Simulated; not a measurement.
# CeIn5Co, r2SCAN: a self-consistent calculation at fixed positions

Program: an electronic-structure code (development build), plane waves with its own PAW datasets. The cell matches entry 1524640 of the Crystallography Open Database, at 1.012 times its volume per atom.

## Input

Lengths are in Å, energies in eV and positions fractional. Keys for the starting density, mixing and convergence are left out.

```yaml
crystal:
  lattice:
    - [4.620131, 0.0, 0.0]
    - [0.0, 4.620131, 0.0]
    - [0.0, 0.0, 7.571352]
  atoms:
    - { symbol: Ce, position: [0.0, 0.0, 0.0] }
    - { symbol: In, position: [0.0, 0.5, 0.3103] }
    - { symbol: In, position: [0.5, 0.0, 0.3103] }
    - { symbol: In, position: [0.0, 0.5, 0.6897] }
    - { symbol: In, position: [0.5, 0.0, 0.6897] }
    - { symbol: Co, position: [0.0, 0.0, 0.5] }
    - { symbol: In, position: [0.5, 0.5, 0.0] }
kpoints:
  mp_grid: { grid: [4, 4, 3], shift: [0.5, 0.5, 0.5] }
magnetization:
  spin_polarized: false
scf:
  occupations: { method: fermi_dirac }
  lower_state_search: standard
hamiltonian:
  pseudopotentials: { kind: paw }
  xc: r2scan
basis:
  ecutwfc: 500
```

## Result

- Free energy: -39782.5889 eV per cell, -5683.2270 eV per atom (its zero depends on the PAW datasets)
- Energy extrapolated to zero smearing: -39782.4773 eV per cell
- Valence electrons: 94
- k-points at the start of the run: 6
- Spin: not polarised

Electrons near each atom are the smooth valence density's integral over a sphere (radii in Å: Ce 1.40, In 1.40, Co 1.39). The spheres may overlap, only waves up to 11 Å⁻¹ are summed, and the values aren't ionic charges.

| Atom | Electrons |
|---|---|
| Ce 1 | 9.35 |
| In 2 | 11.53 |
| In 3 | 11.53 |
| In 4 | 11.53 |
| In 5 | 11.53 |
| Co 6 | 16.63 |
| In 7 | 11.52 |

Long-wave Fourier components of the smooth valence density, as its integral over the cell times exp(-iG·r), in electrons:

| h k l | d, Å | Re | Im |
|---|---|---|---|
| 0 0 1 | 7.571 | -11.7 | 0.00 |
| 0 1 0 | 4.620 | 12.6 | 0.00 |
| 1 0 0 | 4.620 | 12.6 | 0.00 |
| 0 1 1 | 3.944 | -16.9 | 0.00 |
| 0 1 -1 | 3.944 | -16.9 | 0.00 |
| 1 0 1 | 3.944 | -16.9 | 0.00 |
| 1 0 -1 | 3.944 | -16.9 | 0.00 |
| 0 0 2 | 3.786 | 3.23 | 0.00 |
| 1 1 0 | 3.267 | -6.13 | 0.00 |
| 1 -1 0 | 3.267 | -6.13 | 0.00 |
| 1 1 1 | 3.000 | 10.5 | 0.00 |
| 1 1 -1 | 3.000 | 10.5 | 0.00 |
| 1 -1 1 | 3.000 | 10.5 | 0.00 |
| 1 -1 -1 | 3.000 | 10.5 | 0.00 |

This state isn't known to be the ground state.
